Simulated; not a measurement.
# Br6C2H2, PBE: a self-consistent calculation at fixed positions

Program: an electronic-structure code (development build), plane waves with its own PAW datasets. The cell is a slab in vacuum. It was generated, and needn't be a real material.

## Input

Lengths are in Å, energies in eV and positions fractional. Keys for the starting density, mixing and convergence are left out.

```yaml
crystal:
  lattice:
    - [10.143583, 0.0, 0.0]
    - [-3.584176, -9.199712, 0.0]
    - [0.0, 0.0, 14.092143]
  atoms:
    - { symbol: Br, position: [0.08054, 0.552123, 0.067193] }
    - { symbol: Br, position: [0.859921, 0.845828, 0.104409] }
    - { symbol: Br, position: [0.805518, 0.249206, 0.059606] }
    - { symbol: Br, position: [0.194304, 0.164518, 0.073164] }
    - { symbol: Br, position: [0.441662, 0.877611, 0.0353] }
    - { symbol: Br, position: [0.490269, 0.454179, 0.082998] }
    - { symbol: C, position: [0.956811, 0.398694, 0.142461] }
    - { symbol: C, position: [0.421011, 0.263421, 0.036292] }
    - { symbol: H, position: [0.012479, 0.319079, 0.167534] }
    - { symbol: H, position: [0.473533, 0.20199, 0.066842] }
kpoints:
  mp_grid: { grid: [2, 2, 1], shift: [0.5, 0.5, 0.0] }
magnetization:
  spin_polarized: false
scf:
  occupations: { method: fermi_dirac }
  lower_state_search: "off"
hamiltonian:
  pseudopotentials: { kind: paw }
  xc: pbe
basis:
  ecutwfc: 420
```

## Result

- Free energy: -17225.8218 eV per cell, -1722.5822 eV per atom (its zero depends on the PAW datasets)
- Energy extrapolated to zero smearing: -17225.5391 eV per cell
- Valence electrons: 52
- k-points at the start of the run: 2
- Spin: not polarised

Electrons near each atom are the smooth valence density's integral over a sphere (radii in Å: Br 1.40, C 1.06, H 0.66). The spheres may overlap, only waves up to 11 Å⁻¹ are summed, and the values aren't ionic charges.

| Atom | Electrons |
|---|---|
| Br 1 | 6.09 |
| Br 2 | 5.81 |
| Br 3 | 5.98 |
| Br 4 | 5.88 |
| Br 5 | 5.83 |
| Br 6 | 6.12 |
| C 7 | 3.66 |
| C 8 | 3.75 |
| H 9 | 0.75 |
| H 10 | 0.92 |

Long-wave Fourier components of the smooth valence density, as its integral over the cell times exp(-iG·r), in electrons:

| h k l | d, Å | Re | Im |
|---|---|---|---|
| 0 0 1 | 14.092 | 43.6 | -22.2 |
| 1 0 0 | 9.452 | 2.00 | -1.76 |
| 0 1 0 | 9.200 | -3.71 | -9.20 |
| 1 -1 0 | 8.259 | -1.14 | 0.79 |
| 1 0 1 | 7.850 | 0.49 | -6.84 |
| 1 0 -1 | 7.850 | -1.24 | 1.99 |
| 0 1 1 | 7.704 | -6.28 | -4.54 |
| 0 1 -1 | 7.704 | 1.72 | -11.0 |
| 1 -1 1 | 7.126 | -0.46 | -0.85 |
| 1 -1 -1 | 7.126 | -2.21 | 1.11 |
| 0 0 2 | 7.046 | 24.3 | -32.9 |
| 1 0 2 | 5.649 | -4.66 | -8.39 |
| 1 0 -2 | 5.649 | -5.56 | 1.11 |
| 1 1 0 | 5.647 | -5.01 | 0.46 |

This state isn't known to be the ground state.
